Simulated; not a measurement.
# CrF6Ni, PBE: a self-consistent calculation at fixed positions

Program: an electronic-structure code (development build), plane waves with its own PAW datasets. The cell is a known structure type with other elements put in, then strained and with its atoms displaced. It was generated, and needn't be a real material.

## Input

Lengths are in Å, energies in eV and positions fractional. Keys for the starting density, mixing and convergence are left out.

```yaml
crystal:
  lattice:
    - [4.889774, 0.012083, 0.006994]
    - [-2.434422, 4.298052, 0.014712]
    - [-0.000957, -2.851299, 4.224239]
  atoms:
    - { symbol: Cr, position: [0.001199, 0.014791, 0.993562] }
    - { symbol: F, position: [0.228084, 0.856539, 0.717727] }
    - { symbol: F, position: [0.856322, 0.115719, 0.769727] }
    - { symbol: F, position: [0.647277, 0.53209, 0.782934] }
    - { symbol: F, position: [0.726953, 0.080938, 0.231688] }
    - { symbol: F, position: [0.129466, 0.867493, 0.247021] }
    - { symbol: F, position: [0.375767, 0.490435, 0.235198] }
    - { symbol: Ni, position: [0.507266, 0.990825, 0.509832] }
kpoints:
  mp_grid: { grid: [5, 5, 4], shift: [0.5, 0.5, 0.5] }
magnetization:
  spin_polarized: false
scf:
  occupations: { method: fermi_dirac }
  lower_state_search: "off"
hamiltonian:
  pseudopotentials: { kind: paw }
  xc: pbe
basis:
  ecutwfc: 420
```

## Result

- Free energy: -14066.3051 eV per cell, -1758.2881 eV per atom (its zero depends on the PAW datasets)
- Energy extrapolated to zero smearing: -14066.1615 eV per cell
- Valence electrons: 74
- k-points at the start of the run: 50
- Spin: not polarised

Electrons near each atom are the smooth valence density's integral over a sphere (radii in Å: Cr 1.40, F 0.96, Ni 1.38). The spheres may overlap, only waves up to 11 Å⁻¹ are summed, and the values aren't ionic charges.

| Atom | Electrons |
|---|---|
| Cr 1 | 15.12 |
| F 2 | 6.76 |
| F 3 | 6.82 |
| F 4 | 6.73 |
| F 5 | 6.74 |
| F 6 | 6.70 |
| F 7 | 6.74 |
| Ni 8 | 18.71 |

Long-wave Fourier components of the smooth valence density, as the integral over the cell of the density times exp(-iG·r), in electrons:

| h k l | d, Å | Re | Im |
|---|---|---|---|
| 0 0 1 | 4.236 | -2.05 | 1.08 |
| 0 1 -1 | 4.066 | -4.90 | -3.68 |
| 1 0 0 | 4.048 | -4.35 | 1.51 |
| 1 -1 0 | 4.027 | -3.83 | 2.80 |
| 0 1 0 | 3.578 | 29.8 | 2.96 |
| 1 0 -1 | 3.528 | 29.4 | 0.80 |
| 1 -1 1 | 3.526 | 30.4 | 0.07 |
| 1 0 1 | 2.555 | 14.7 | 2.97 |
| 0 1 -2 | 2.546 | 14.1 | 0.94 |
| 1 -1 -1 | 2.545 | 17.9 | 1.53 |
| 1 1 -1 | 2.480 | 6.84 | -0.74 |
| 1 -2 1 | 2.469 | 8.23 | -0.41 |
| 2 -1 0 | 2.445 | 5.07 | -2.08 |
| 0 1 1 | 2.197 | -5.46 | -2.07 |

This state isn't known to be the ground state. Spin polarisation was switched off, and a magnetic state may lie much lower.
